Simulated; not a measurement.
# CsF3Pb, PBE: a self-consistent calculation at fixed positions

Program: an electronic-structure code (development build), plane waves with its own PAW datasets. The cell matches entry 1525673 of the Crystallography Open Database, at 1.021 times its volume per atom.

## Input

Lengths are in Å, energies in eV and positions fractional. Keys for the starting density, mixing and convergence are left out.

```yaml
crystal:
  lattice:
    - [4.808572, 0.0, 0.0]
    - [0.0, 4.808572, 0.0]
    - [0.0, 0.0, 4.808572]
  atoms:
    - { symbol: Cs, position: [0.5, 0.5, 0.5] }
    - { symbol: F, position: [0.5, 0.0, 0.0] }
    - { symbol: F, position: [0.0, 0.5, 0.0] }
    - { symbol: F, position: [0.0, 0.0, 0.5] }
    - { symbol: Pb, position: [0.0, 0.0, 0.0] }
kpoints:
  mp_grid: { grid: [4, 4, 4], shift: [0.5, 0.5, 0.5] }
magnetization:
  spin_polarized: false
scf:
  occupations: { method: fermi_dirac }
  lower_state_search: "off"
hamiltonian:
  pseudopotentials: { kind: paw }
  xc: pbe
basis:
  ecutwfc: 420
```

## Result

- Free energy: -20006.4565 eV per cell, -4001.2913 eV per atom (its zero depends on the PAW datasets)
- Energy extrapolated to zero smearing: -20006.4565 eV per cell
- Valence electrons: 44
- k-points at the start of the run: 4
- Spin: not polarised

Electrons near each atom are the smooth valence density's integral over a sphere (radii in Å: Cs 1.40, F 0.96, Pb 1.40). The spheres may overlap, only waves up to 11 Å⁻¹ are summed, and the values aren't ionic charges.

| Atom | Electrons |
|---|---|
| Cs 1 | 6.68 |
| F 2 | 6.67 |
| F 3 | 6.67 |
| F 4 | 6.67 |
| Pb 5 | 11.85 |

Long-wave Fourier components of the smooth valence density, as its integral over the cell times exp(-iG·r), in electrons:

| h k l | d, Å | Re | Im |
|---|---|---|---|
| 0 0 1 | 4.809 | 11.4 | 0.00 |
| 0 1 0 | 4.809 | 11.4 | 0.00 |
| 1 0 0 | 4.809 | 11.4 | 0.00 |
| 0 1 1 | 3.400 | 6.23 | 0.00 |
| 0 1 -1 | 3.400 | 6.23 | 0.00 |
| 1 0 1 | 3.400 | 6.23 | 0.00 |
| 1 0 -1 | 3.400 | 6.23 | 0.00 |
| 1 1 0 | 3.400 | 6.23 | 0.00 |
| 1 -1 0 | 3.400 | 6.23 | 0.00 |
| 1 1 1 | 2.776 | -11.5 | 0.00 |
| 1 1 -1 | 2.776 | -11.5 | 0.00 |
| 1 -1 1 | 2.776 | -11.5 | 0.00 |
| 1 -1 -1 | 2.776 | -11.5 | 0.00 |
| 0 0 2 | 2.404 | 21.7 | 0.00 |

This state isn't known to be the ground state.
